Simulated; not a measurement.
# La2Ni2O6, PBE: a self-consistent calculation at fixed positions

Program: an electronic-structure code (development build), plane waves with its own PAW datasets. The cell is strained, with displaced atoms. It was generated, and needn't be a real material.

## Input

Lengths are in Å, energies in eV and positions fractional. Keys for the starting density, mixing and convergence are left out.

```yaml
crystal:
  lattice:
    - [2.811068, 1.631445, 4.481703]
    - [-2.800537, 1.614107, 4.481379]
    - [-0.00975, -3.210566, 4.468967]
  atoms:
    - { symbol: La, position: [0.256361, 0.25655, 0.230102] }
    - { symbol: La, position: [0.745918, 0.755163, 0.738679] }
    - { symbol: Ni, position: [0.987961, 0.001857, 0.00549] }
    - { symbol: Ni, position: [0.485035, 0.496398, 0.523579] }
    - { symbol: O, position: [0.79468, 0.71673, 0.245526] }
    - { symbol: O, position: [0.245016, 0.79776, 0.697728] }
    - { symbol: O, position: [0.721446, 0.240185, 0.814348] }
    - { symbol: O, position: [0.198934, 0.294289, 0.75935] }
    - { symbol: O, position: [0.75649, 0.196607, 0.281138] }
    - { symbol: O, position: [0.278814, 0.761361, 0.204984] }
kpoints:
  mp_grid: { grid: [4, 4, 4], shift: [0.0, 0.5, 0.5] }
magnetization:
  spin_polarized: false
scf:
  occupations: { method: fermi_dirac }
  lower_state_search: "off"
hamiltonian:
  pseudopotentials: { kind: paw }
  xc: pbe
total_charge: 2
basis:
  ecutwfc: 420
```

## Result

- Free energy: -27612.7673 eV per cell, -2761.2767 eV per atom (its zero depends on the PAW datasets)
- Energy extrapolated to zero smearing: -27612.5986 eV per cell
- Valence electrons: 92
- k-points at the start of the run: 32
- Spin: not polarised

Electrons near each atom are the smooth valence density's integral over a sphere (radii in Å: La 1.40, Ni 1.38, O 0.95). The spheres may overlap, only waves up to 11 Å⁻¹ are summed, and the values aren't ionic charges.

| Atom | Electrons |
|---|---|
| La 1 | 7.96 |
| La 2 | 7.95 |
| Ni 3 | 18.49 |
| Ni 4 | 17.71 |
| O 5 | 5.52 |
| O 6 | 5.52 |
| O 7 | 5.57 |
| O 8 | 5.53 |
| O 9 | 5.53 |
| O 10 | 5.50 |

Long-wave Fourier components of the smooth valence density, as its integral over the cell times exp(-iG·r), in electrons:

| h k l | d, Å | Re | Im |
|---|---|---|---|
| 1 0 0 | 4.579 | 1.20 | -0.23 |
| 0 1 0 | 4.557 | 1.39 | -0.38 |
| 0 0 1 | 4.540 | 1.79 | 1.35 |
| 1 1 1 | 4.477 | 1.49 | 0.88 |
| 0 1 1 | 3.936 | 27.3 | -5.26 |
| 1 1 0 | 3.933 | 27.4 | 3.41 |
| 1 0 1 | 3.922 | 27.6 | 0.01 |
| 1 -1 0 | 2.806 | 23.7 | 2.81 |
| 1 0 -1 | 2.802 | 23.5 | 4.54 |
| 0 1 -1 | 2.787 | 23.5 | 0.94 |
| 2 1 1 | 2.767 | 24.4 | 3.75 |
| 1 2 1 | 2.762 | 24.8 | -0.60 |
| 1 1 2 | 2.751 | 24.9 | -1.92 |
| 1 -1 -1 | 2.393 | 0.59 | -1.04 |

This state isn't known to be the ground state.
